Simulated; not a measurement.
# ScSnPd2, a composed functional: a self-consistent calculation at fixed positions

Program: an electronic-structure code (development build), plane waves with its own PAW datasets. The cell is a known structure type with other elements put in, at an estimated volume. It was generated, and needn't be a real material.

## Input

Lengths are in Å, energies in eV and positions fractional. Keys for the starting density, mixing and convergence are left out.

```yaml
crystal:
  lattice:
    - [0.0, 3.27946522, 3.27946522]
    - [3.27946522, 0.0, 3.27946522]
    - [3.27946522, 3.27946522, 0.0]
  atoms:
    - { symbol: Sc, position: [0.5, 0.5, 0.5] }
    - { symbol: Sn, position: [0.0, 0.0, 0.0] }
    - { symbol: Pd, position: [0.25, 0.25, 0.25] }
    - { symbol: Pd, position: [0.75, 0.75, 0.75] }
kpoints:
  mp_grid: { grid: [5, 5, 5], shift: [0.0, 0.0, 0.0] }
magnetization:
  spin_polarized: false
scf:
  occupations: { method: fermi_dirac }
  lower_state_search: "off"
hamiltonian:
  pseudopotentials: { kind: paw }
  xc: { exchange: { b88: 0.82, rpbe: 0.18 }, correlation: lda }
basis:
  ecutwfc: 420
```

## Result

- Free energy: -22345.8953 eV per cell, -5586.4738 eV per atom (its zero depends on the PAW datasets)
- Energy extrapolated to zero smearing: -22345.8579 eV per cell
- Valence electrons: 61
- k-points at the start of the run: 10
- Spin: not polarised

Electrons near each atom are the smooth valence density's integral over a sphere (radii in Å: Sc 1.40, Sn 1.40, Pd 1.40). The spheres may overlap, only waves up to 11 Å⁻¹ are summed, and the values aren't ionic charges.

| Atom | Electrons |
|---|---|
| Sc 1 | 9.60 |
| Sn 2 | 12.41 |
| Pd 3 | 17.44 |
| Pd 4 | 17.44 |

Long-wave Fourier components of the smooth valence density, as its integral over the cell times exp(-iG·r), in electrons:

| h k l | d, Å | Re | Im |
|---|---|---|---|
| 0 0 1 | 3.787 | 2.21 | 0.00 |
| 0 1 0 | 3.787 | 2.21 | 0.00 |
| 1 0 0 | 3.787 | 2.21 | 0.00 |
| 1 1 1 | 3.787 | 2.21 | 0.00 |
| 0 1 1 | 3.280 | -9.44 | 0.00 |
| 1 0 1 | 3.280 | -9.44 | 0.00 |
| 1 1 0 | 3.280 | -9.44 | 0.00 |
| 0 1 -1 | 2.319 | 29.3 | 0.00 |
| 1 0 -1 | 2.319 | 29.3 | 0.00 |
| 1 1 2 | 2.319 | 29.3 | 0.00 |
| 1 -1 0 | 2.319 | 29.3 | 0.00 |
| 1 2 1 | 2.319 | 29.3 | 0.00 |
| 2 1 1 | 2.319 | 29.3 | 0.00 |
| 0 1 2 | 1.978 | 1.11 | 0.00 |

This state isn't known to be the ground state.
